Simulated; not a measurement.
# Mn2C2O6, a composed functional: a self-consistent calculation at fixed positions

Program: an electronic-structure code (development build), plane waves with its own PAW datasets. The cell is a slab in vacuum. It was generated, and needn't be a real material.

## Input

Lengths are in Å, energies in eV and positions fractional. Keys for the starting density, mixing and convergence are left out.

```yaml
crystal:
  lattice:
    - [5.960976, 0.0, 0.0]
    - [-2.103075, -4.508694, 0.0]
    - [0.0, 0.0, 20.32217712]
  atoms:
    - { symbol: Mn, position: [0.907459, 0.140723, 0.46500189] }
    - { symbol: Mn, position: [0.325494, 0.829029, 0.57634186] }
    - { symbol: C, position: [0.63079, 0.510791, 0.51996951] }
    - { symbol: C, position: [0.234905, 0.77359, 0.42536564] }
    - { symbol: O, position: [0.604671, 0.30195, 0.58173773] }
    - { symbol: O, position: [0.670407, 0.787338, 0.52775553] }
    - { symbol: O, position: [0.705058, 0.365438, 0.47484261] }
    - { symbol: O, position: [0.070991, 0.310802, 0.56943138] }
    - { symbol: O, position: [0.236035, 0.552433, 0.41826227] }
    - { symbol: O, position: [0.177334, 0.87232, 0.47988289] }
kpoints:
  mp_grid: { grid: [4, 4, 1], shift: [0.5, 0.5, 0.0] }
magnetization:
  spin_polarized: false
scf:
  occupations: { method: fermi_dirac }
  lower_state_search: "off"
hamiltonian:
  pseudopotentials: { kind: paw }
  xc: { exchange: b88, correlation: none }
efield:
  axis: 3
  dipole_correction: true
basis:
  ecutwfc: 420
```

## Result

- Free energy: -11594.7907 eV per cell, -1159.4791 eV per atom (its zero depends on the PAW datasets)
- Energy extrapolated to zero smearing: -11594.5137 eV per cell
- Valence electrons: 74
- k-points at the start of the run: 8
- Spin: not polarised

Electrons near each atom are the smooth valence density's integral over a sphere (radii in Å: Mn 1.40, C 1.06, O 0.95). The spheres may overlap, only waves up to 11 Å⁻¹ are summed, and the values aren't ionic charges.

| Atom | Electrons |
|---|---|
| Mn 1 | 13.99 |
| Mn 2 | 13.70 |
| C 3 | 4.83 |
| C 4 | 5.70 |
| O 5 | 5.49 |
| O 6 | 5.83 |
| O 7 | 5.80 |
| O 8 | 5.29 |
| O 9 | 6.12 |
| O 10 | 5.81 |

Long-wave Fourier components of the smooth valence density, as the integral over the cell of the density times exp(-iG·r), in electrons:

| h k l | d, Å | Re | Im |
|---|---|---|---|
| 0 0 1 | 20.322 | -68.5 | 4.22 |
| 0 0 2 | 10.161 | 53.6 | -6.84 |
| 0 0 3 | 6.774 | -33.3 | 6.78 |
| 1 0 0 | 5.402 | 2.48 | -4.62 |
| 1 0 1 | 5.221 | -1.90 | -3.37 |
| 1 0 -1 | 5.221 | -3.96 | 8.88 |
| 0 0 4 | 5.080 | 12.8 | -3.84 |
| 1 0 2 | 4.770 | 1.94 | 13.2 |
| 1 0 -2 | 4.770 | 6.21 | -8.84 |
| 1 -1 0 | 4.529 | -15.9 | 8.42 |
| 0 1 0 | 4.509 | 3.88 | 0.71 |
| 1 -1 1 | 4.421 | 17.0 | -10.5 |
| 1 -1 -1 | 4.421 | 10.5 | -5.15 |
| 0 1 1 | 4.402 | -5.34 | 1.18 |

This state isn't known to be the ground state. Spin polarisation was switched off, and a magnetic state may lie much lower.
